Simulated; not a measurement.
# Cu4SnCl, HSE06: a self-consistent calculation at fixed positions

Program: an electronic-structure code (development build), plane waves with its own PAW datasets. The cell is a known structure type with other elements put in, at an estimated volume. It was generated, and needn't be a real material.

## Input

Lengths are in Å, energies in eV and positions fractional. Keys for the starting density, mixing and convergence are left out.

```yaml
crystal:
  lattice:
    - [0.0, 3.651144, 3.651144]
    - [3.651144, 0.0, 3.651144]
    - [3.651144, 3.651144, 0.0]
  atoms:
    - { symbol: Cu, position: [0.625, 0.625, 0.625] }
    - { symbol: Cu, position: [0.125, 0.625, 0.625] }
    - { symbol: Cu, position: [0.625, 0.625, 0.125] }
    - { symbol: Cu, position: [0.625, 0.125, 0.625] }
    - { symbol: Sn, position: [0.0, 0.0, 0.0] }
    - { symbol: Cl, position: [0.25, 0.25, 0.25] }
kpoints:
  mp_grid: { grid: [3, 3, 3], shift: [0, 0, 0] }
magnetization:
  spin_polarized: false
scf:
  occupations: { method: fermi_dirac, width: 0.0354 }
hamiltonian:
  pseudopotentials: { kind: paw }
  xc: hse06
basis:
  ecutwfc: 420
```

## Result

The hybrid ran on the mesh above. Its free energy and density were then corrected to a 4×4×4 mesh, by adding the change that a PBE run showed between the two meshes.

- Free energy: -33603.8583 eV per cell, -5600.6431 eV per atom (its zero depends on the PAW datasets)
- Valence electrons: 97
- k-points at the start of the run: 4
- Spin: not polarised

Electrons near each atom are the smooth valence density's integral over a sphere (radii in Å: Cu 1.40, Sn 1.40, Cl 1.28). The spheres may overlap, only waves up to 11 Å⁻¹ are summed, and the values aren't ionic charges.

| Atom | Electrons |
|---|---|
| Cu 1 | 18.51 |
| Cu 2 | 18.51 |
| Cu 3 | 18.51 |
| Cu 4 | 18.51 |
| Sn 5 | 12.06 |
| Cl 6 | 6.19 |

Long-wave Fourier components of the smooth valence density, as its integral over the cell times exp(-iG·r), in electrons:

| h k l | d, Å | Re | Im |
|---|---|---|---|
| 0 0 1 | 4.216 | -13.1 | 18.4 |
| 0 1 0 | 4.216 | -13.1 | 18.4 |
| 1 0 0 | 4.216 | -13.1 | 18.4 |
| 1 1 1 | 4.216 | -13.1 | -18.4 |
| 0 1 1 | 3.651 | 4.98 | 0.00 |
| 1 0 1 | 3.651 | 4.98 | 0.00 |
| 1 1 0 | 3.651 | 4.98 | 0.00 |
| 1 2 1 | 2.582 | 9.86 | 0.00 |
| 2 1 1 | 2.582 | 9.86 | 0.00 |
| 0 1 -1 | 2.582 | 9.86 | 0.00 |
| 1 0 -1 | 2.582 | 9.86 | 0.00 |
| 1 1 2 | 2.582 | 9.86 | 0.00 |
| 1 -1 0 | 2.582 | 9.86 | 0.00 |
| 0 1 2 | 2.202 | 23.2 | 19.2 |

This state isn't known to be the ground state.
